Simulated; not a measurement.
# Al10Ta2, r2SCAN: a self-consistent calculation at fixed positions

Program: an electronic-structure code (development build), plane waves with its own PAW datasets. The cell is a known structure type with other elements put in, at an estimated volume. It was generated, and needn't be a real material.

## Input

Lengths are in Å, energies in eV and positions fractional. Keys for the starting density, mixing and convergence are left out.

```yaml
crystal:
  lattice:
    - [4.965933, 0.0, 0.0]
    - [-2.482966, 4.300627, 0.0]
    - [0.0, 0.0, 8.957281]
  atoms:
    - { symbol: Al, position: [0.333, 0.333, 0.25] }
    - { symbol: Al, position: [0.0, 0.333, 0.75] }
    - { symbol: Al, position: [0.667, 0.0, 0.25] }
    - { symbol: Al, position: [0.667, 0.667, 0.75] }
    - { symbol: Al, position: [0.0, 0.667, 0.25] }
    - { symbol: Al, position: [0.333, 0.0, 0.75] }
    - { symbol: Al, position: [0.0, 0.0, 0.0] }
    - { symbol: Al, position: [0.0, 0.0, 0.5] }
    - { symbol: Ta, position: [0.3333, 0.6667, 0.5] }
    - { symbol: Ta, position: [0.6666, 0.3333, 0.0] }
    - { symbol: Al, position: [0.3333, 0.6667, 0.0] }
    - { symbol: Al, position: [0.6666, 0.3333, 0.5] }
kpoints:
  mp_grid: { grid: [4, 4, 2], shift: [0.0, 0.0, 0.0] }
magnetization:
  spin_polarized: false
scf:
  occupations: { method: gaussian, width: 0.2818 }
  lower_state_search: "off"
hamiltonian:
  pseudopotentials: { kind: paw }
  xc: r2scan
basis:
  ecutwfc: 500
```

## Result

- Free energy: -25295.0140 eV per cell, -2107.9178 eV per atom (its zero depends on the PAW datasets)
- Energy extrapolated to zero smearing: -25294.8750 eV per cell
- Valence electrons: 56
- k-points at the start of the run: 14
- Spin: not polarised

Electrons near each atom are the smooth valence density's integral over a sphere (radii in Å: Al 1.40, Ta 1.40). The spheres may overlap, only waves up to 11 Å⁻¹ are summed, and the values aren't ionic charges.

| Atom | Electrons |
|---|---|
| Al 1 | 2.26 |
| Al 2 | 2.26 |
| Al 3 | 2.26 |
| Al 4 | 2.26 |
| Al 5 | 2.26 |
| Al 6 | 2.26 |
| Al 7 | 2.25 |
| Al 8 | 2.25 |
| Ta 9 | 11.30 |
| Ta 10 | 11.30 |
| Al 11 | 2.28 |
| Al 12 | 2.28 |

Long-wave Fourier components of the smooth valence density, as its integral over the cell times exp(-iG·r), in electrons:

| h k l | d, Å | Re | Im |
|---|---|---|---|
| 0 0 2 | 4.479 | 16.0 | 0.00 |
| 0 1 0 | 4.301 | -7.83 | 0.00 |
| 1 0 0 | 4.301 | -7.84 | 0.00 |
| 1 -1 0 | 4.301 | -7.84 | 0.00 |
| 0 1 1 | 3.877 | 0.00 | -12.8 |
| 0 1 -1 | 3.877 | 0.00 | -12.8 |
| 1 0 1 | 3.877 | 0.00 | 12.8 |
| 1 0 -1 | 3.877 | 0.00 | 12.8 |
| 1 -1 1 | 3.877 | 0.00 | -12.8 |
| 1 -1 -1 | 3.877 | 0.00 | -12.8 |
| 0 1 2 | 3.102 | -6.25 | 0.00 |
| 0 1 -2 | 3.102 | -6.25 | 0.00 |
| 1 0 2 | 3.102 | -6.25 | 0.00 |
| 1 0 -2 | 3.102 | -6.25 | 0.00 |

This state isn't known to be the ground state.
